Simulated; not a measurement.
# Ho3CoO, a composed functional: a self-consistent calculation at fixed positions

Program: an electronic-structure code (development build), plane waves with its own PAW datasets. The cell is a known structure type with other elements put in, at an estimated volume. It was generated, and needn't be a real material.

## Input

Lengths are in Å, energies in eV and positions fractional. Keys for the starting density, mixing and convergence are left out.

```yaml
crystal:
  lattice:
    - [4.519692, 0.0, 0.0]
    - [0.0, 4.519692, 0.0]
    - [0.0, 0.0, 4.519692]
  atoms:
    - { symbol: Ho, position: [0.5, 0.0, 0.0], spin: 4.0 }
    - { symbol: Ho, position: [0.0, 0.5, 0.0], spin: -4.0 }
    - { symbol: Ho, position: [0.0, 0.0, 0.5], spin: 4.0 }
    - { symbol: Co, position: [0.5, 0.5, 0.5], spin: -3.0 }
    - { symbol: O, position: [0.0, 0.0, 0.0] }
kpoints:
  mp_grid: { grid: [4, 4, 4], shift: [0, 0, 0] }
magnetization:
  spin_polarized: true
scf:
  occupations: { method: fermi_dirac, width: 0.0648 }
hamiltonian:
  pseudopotentials: { kind: paw }
  xc:
    exchange: pbe
    correlation: pbe
    exx: { coeff: 0.35, omega: 0.225 }
basis:
  ecutwfc: 420
```

## Result

- Free energy: -39655.0251 eV per cell, -7931.0050 eV per atom (its zero depends on the PAW datasets)
- Energy extrapolated to zero smearing: -39655.0114 eV per cell
- Valence electrons: 86
- k-points at the start of the run: 18
- Spin: collinear
- Total spin moment of the cell: about 2.4 μB

Electrons near each atom are the smooth valence density's integral over a sphere (radii in Å: Ho 1.40, Co 1.39, O 0.95). The spheres may overlap, only waves up to 11 Å⁻¹ are summed, and the values aren't ionic charges. The spin moments are the program's own, from other spheres that don't overlap.

| Atom | Electrons | Spin moment, μB |
|---|---|---|
| Ho 1 | 19.01 | 4.03 |
| Ho 2 | 19.01 | -3.98 |
| Ho 3 | 19.01 | 4.03 |
| Co 4 | 16.30 | -2.13 |
| O 5 | 5.89 | -0.01 |

Long-wave Fourier components of the smooth valence density, as its integral over the cell times exp(-iG·r), in electrons:

| h k l | d, Å | Re | Im |
|---|---|---|---|
| 0 0 1 | 4.520 | 7.06 | 0.00 |
| 0 1 0 | 4.520 | 7.08 | 0.00 |
| 1 0 0 | 4.520 | 7.07 | 0.00 |
| 0 1 1 | 3.196 | 3.59 | 0.00 |
| 0 1 -1 | 3.196 | 3.59 | 0.00 |
| 1 0 1 | 3.196 | 3.60 | 0.00 |
| 1 0 -1 | 3.196 | 3.60 | 0.00 |
| 1 1 0 | 3.196 | 3.59 | 0.00 |
| 1 -1 0 | 3.196 | 3.59 | 0.00 |
| 1 1 1 | 2.609 | -43.6 | 0.00 |
| 1 1 -1 | 2.609 | -43.6 | 0.00 |
| 1 -1 1 | 2.609 | -43.6 | 0.00 |
| 1 -1 -1 | 2.609 | -43.6 | 0.00 |
| 0 0 2 | 2.260 | 45.8 | 0.00 |

This state isn't known to be the ground state. An open f shell has many self-consistent states, and a run often ends in a higher one.
